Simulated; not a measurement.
# La4Ni4In2N2, a composed functional: a self-consistent calculation at fixed positions

Program: an electronic-structure code (development build), plane waves with its own PAW datasets. The cell is a stack of two films. It was generated, and needn't be a real material.

## Input

Lengths are in Å, energies in eV and positions fractional. Keys for the starting density, mixing and convergence are left out.

```yaml
crystal:
  lattice:
    - [3.55014, -0.067039, 0.049078]
    - [-1.717013, -3.101768, -0.101496]
    - [0.277927, 0.503225, 19.997775]
  atoms:
    - { symbol: La, position: [0.538674, 0.895166, 0.141853] }
    - { symbol: La, position: [0.894107, 0.540482, 0.343114] }
    - { symbol: La, position: [0.208853, 0.208472, 0.525139] }
    - { symbol: La, position: [0.51162, 0.892334, 0.716392] }
    - { symbol: Ni, position: [0.8678, 0.540873, 0.04249] }
    - { symbol: Ni, position: [0.212247, 0.244509, 0.241291] }
    - { symbol: Ni, position: [0.484651, 0.843726, 0.426031] }
    - { symbol: Ni, position: [0.885261, 0.5816, 0.630205] }
    - { symbol: In, position: [0.743384, 0.344756, 0.856552] }
    - { symbol: In, position: [0.063378, 0.971706, 0.971392] }
    - { symbol: "N", position: [0.998069, 0.974562, 0.810202] }
    - { symbol: "N", position: [0.386767, 0.64595, 0.913769] }
kpoints:
  mp_grid: { grid: [6, 6, 1], shift: [0.5, 0.0, 0.5] }
magnetization:
  spin_polarized: false
scf:
  occupations: { method: fermi_dirac }
  lower_state_search: "off"
hamiltonian:
  pseudopotentials: { kind: paw }
  xc: { exchange: rpw86, correlation: none }
basis:
  ecutwfc: 420
```

## Result

- Free energy: -60116.2021 eV per cell, -5009.6835 eV per atom (its zero depends on the PAW datasets)
- Energy extrapolated to zero smearing: -60116.1093 eV per cell
- Valence electrons: 152
- k-points at the start of the run: 18
- Spin: not polarised

Electrons near each atom are the smooth valence density's integral over a sphere (radii in Å: La 1.40, Ni 1.38, In 1.40, N 1.02). The spheres may overlap, only waves up to 11 Å⁻¹ are summed, and the values aren't ionic charges.

| Atom | Electrons |
|---|---|
| La 1 | 8.38 |
| La 2 | 8.54 |
| La 3 | 8.39 |
| La 4 | 8.47 |
| Ni 5 | 18.12 |
| Ni 6 | 17.63 |
| Ni 7 | 17.90 |
| Ni 8 | 17.77 |
| In 9 | 11.71 |
| In 10 | 11.98 |
| N 11 | 4.86 |
| N 12 | 4.81 |

Long-wave Fourier components of the smooth valence density, as its integral over the cell times exp(-iG·r), in electrons:

| h k l | d, Å | Re | Im |
|---|---|---|---|
| 0 0 1 | 19.973 | 4.64 | -3.14 |
| 0 0 2 | 9.987 | 8.82 | 1.87 |
| 0 0 3 | 6.658 | 12.3 | 3.40 |
| 0 0 4 | 4.993 | -1.74 | 7.22 |
| 0 0 5 | 3.995 | 19.0 | -36.0 |
| 0 0 6 | 3.329 | -8.24 | -2.86 |
| 1 0 0 | 3.139 | 13.1 | 6.95 |
| 0 1 0 | 3.131 | -8.96 | 8.79 |
| 0 1 -1 | 3.117 | 4.35 | -2.95 |
| 1 0 1 | 3.101 | -3.44 | 14.6 |
| 1 0 -1 | 3.100 | 34.8 | -0.40 |
| 0 1 1 | 3.069 | -13.7 | -12.5 |
| 1 -1 0 | 3.037 | -6.50 | -14.7 |
| 0 1 -2 | 3.031 | -5.18 | 4.34 |

This state isn't known to be the ground state.
